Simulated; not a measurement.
# InNd3, a composed functional: a self-consistent calculation at fixed positions

Program: an electronic-structure code (development build), plane waves with its own PAW datasets. The cell is a slab in vacuum. It was generated, and needn't be a real material.

## Input

Lengths are in Å, energies in eV and positions fractional. Keys for the starting density, mixing and convergence are left out.

```yaml
crystal:
  lattice:
    - [4.760194, 0.0, 0.0]
    - [0.018227, 4.847185, 0.0]
    - [0.0, 0.0, 15.700049]
  atoms:
    - { symbol: In, position: [0.006352, 0.032789, 0.231711] }
    - { symbol: Nd, position: [0.457744, 0.516387, 0.24363] }
    - { symbol: Nd, position: [0.035649, 0.512342, 0.085508] }
    - { symbol: Nd, position: [0.470947, 0.036792, 0.063266] }
kpoints:
  mp_grid: { grid: [4, 4, 1], shift: [0.0, 0.0, 0.0] }
magnetization:
  spin_polarized: false
scf:
  occupations: { method: fermi_dirac, width: 0.0107 }
  lower_state_search: "off"
hamiltonian:
  pseudopotentials: { kind: paw }
  xc:
    exchange: { pbe: { weight: 1.0, kappa: 0.557, mu: 0.1648 } }
    correlation: lyp
basis:
  ecutwfc: 420
```

## Result

- Free energy: -27315.9093 eV per cell, -6828.9773 eV per atom (its zero depends on the PAW datasets)
- Energy extrapolated to zero smearing: -27315.8987 eV per cell
- Valence electrons: 55
- k-points at the start of the run: 10
- Spin: not polarised

Electrons near each atom are the smooth valence density's integral over a sphere (radii in Å: In 1.40, Nd 1.40). The spheres may overlap, only waves up to 11 Å⁻¹ are summed, and the values aren't ionic charges.

| Atom | Electrons |
|---|---|
| In 1 | 11.52 |
| Nd 2 | 11.51 |
| Nd 3 | 11.65 |
| Nd 4 | 11.58 |

Long-wave Fourier components of the smooth valence density, as its integral over the cell times exp(-iG·r), in electrons:

| h k l | d, Å | Re | Im |
|---|---|---|---|
| 0 0 1 | 15.700 | 26.1 | -38.3 |
| 0 0 2 | 7.850 | -9.42 | -23.4 |
| 0 0 3 | 5.233 | -1.76 | 0.03 |
| 0 1 0 | 4.847 | -0.07 | -2.64 |
| 1 0 0 | 4.760 | 0.73 | -7.09 |
| 0 1 1 | 4.631 | -0.62 | -0.55 |
| 0 1 -1 | 4.631 | 2.54 | -2.67 |
| 1 0 1 | 4.555 | -4.79 | -5.58 |
| 1 0 -1 | 4.555 | 4.78 | -1.74 |
| 0 1 2 | 4.124 | 0.35 | 0.26 |
| 0 1 -2 | 4.124 | 2.87 | -0.51 |
| 1 0 2 | 4.070 | -6.03 | -1.99 |
| 1 0 -2 | 4.070 | 0.55 | 3.29 |
| 0 0 4 | 3.925 | 11.8 | -10.4 |

This state isn't known to be the ground state.
